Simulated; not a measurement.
# VPt3, PBE: a self-consistent calculation at fixed positions

Program: an electronic-structure code (development build), plane waves with its own PAW datasets. The cell is strained, with displaced atoms. It was generated, and needn't be a real material.

## Input

Lengths are in Å, energies in eV and positions fractional. Keys for the starting density, mixing and convergence are left out.

```yaml
crystal:
  lattice:
    - [3.793195, 0.034732, 0.004851]
    - [0.034732, 3.993239, 0.007079]
    - [0.004851, 0.007079, 3.905323]
  atoms:
    - { symbol: V, position: [0.116068, 0.028373, 0.092674] }
    - { symbol: Pt, position: [0.989749, 0.490888, 0.518224] }
    - { symbol: Pt, position: [0.522475, 0.994075, 0.541631] }
    - { symbol: Pt, position: [0.622163, 0.460385, 0.973793] }
kpoints:
  mp_grid: { grid: [5, 5, 5], shift: [0.5, 0.0, 0.5] }
magnetization:
  spin_polarized: false
scf:
  occupations: { method: fermi_dirac }
  lower_state_search: "off"
hamiltonian:
  pseudopotentials: { kind: paw }
  xc: pbe
basis:
  ecutwfc: 420
```

## Result

- Free energy: -40480.8274 eV per cell, -10120.2068 eV per atom (its zero depends on the PAW datasets)
- Energy extrapolated to zero smearing: -40480.7471 eV per cell
- Valence electrons: 67
- k-points at the start of the run: 63
- Spin: not polarised

Electrons near each atom are the smooth valence density's integral over a sphere (radii in Å: V 1.40, Pt 1.40). The spheres may overlap, only waves up to 11 Å⁻¹ are summed, and the values aren't ionic charges.

| Atom | Electrons |
|---|---|
| V 1 | 12.46 |
| Pt 2 | 17.46 |
| Pt 3 | 17.28 |
| Pt 4 | 17.47 |

Long-wave Fourier components of the smooth valence density, as its integral over the cell times exp(-iG·r), in electrons:

| h k l | d, Å | Re | Im |
|---|---|---|---|
| 0 1 0 | 3.993 | -3.23 | -5.34 |
| 0 0 1 | 3.905 | -4.68 | 1.67 |
| 1 0 0 | 3.793 | -2.06 | 5.21 |
| 0 1 1 | 2.797 | -3.36 | -7.87 |
| 0 1 -1 | 2.787 | -2.53 | 0.97 |
| 1 1 0 | 2.775 | -6.44 | -11.4 |
| 1 -1 0 | 2.726 | -7.81 | -10.7 |
| 1 0 1 | 2.724 | -6.93 | -5.21 |
| 1 0 -1 | 2.717 | 1.83 | 6.23 |
| 1 1 1 | 2.267 | 22.8 | -11.8 |
| 1 1 -1 | 2.257 | 27.2 | -3.93 |
| 1 -1 -1 | 2.236 | 24.4 | -5.26 |
| 1 -1 1 | 2.234 | 22.1 | -15.6 |
| 0 2 0 | 1.996 | 23.5 | 2.24 |

This state isn't known to be the ground state.
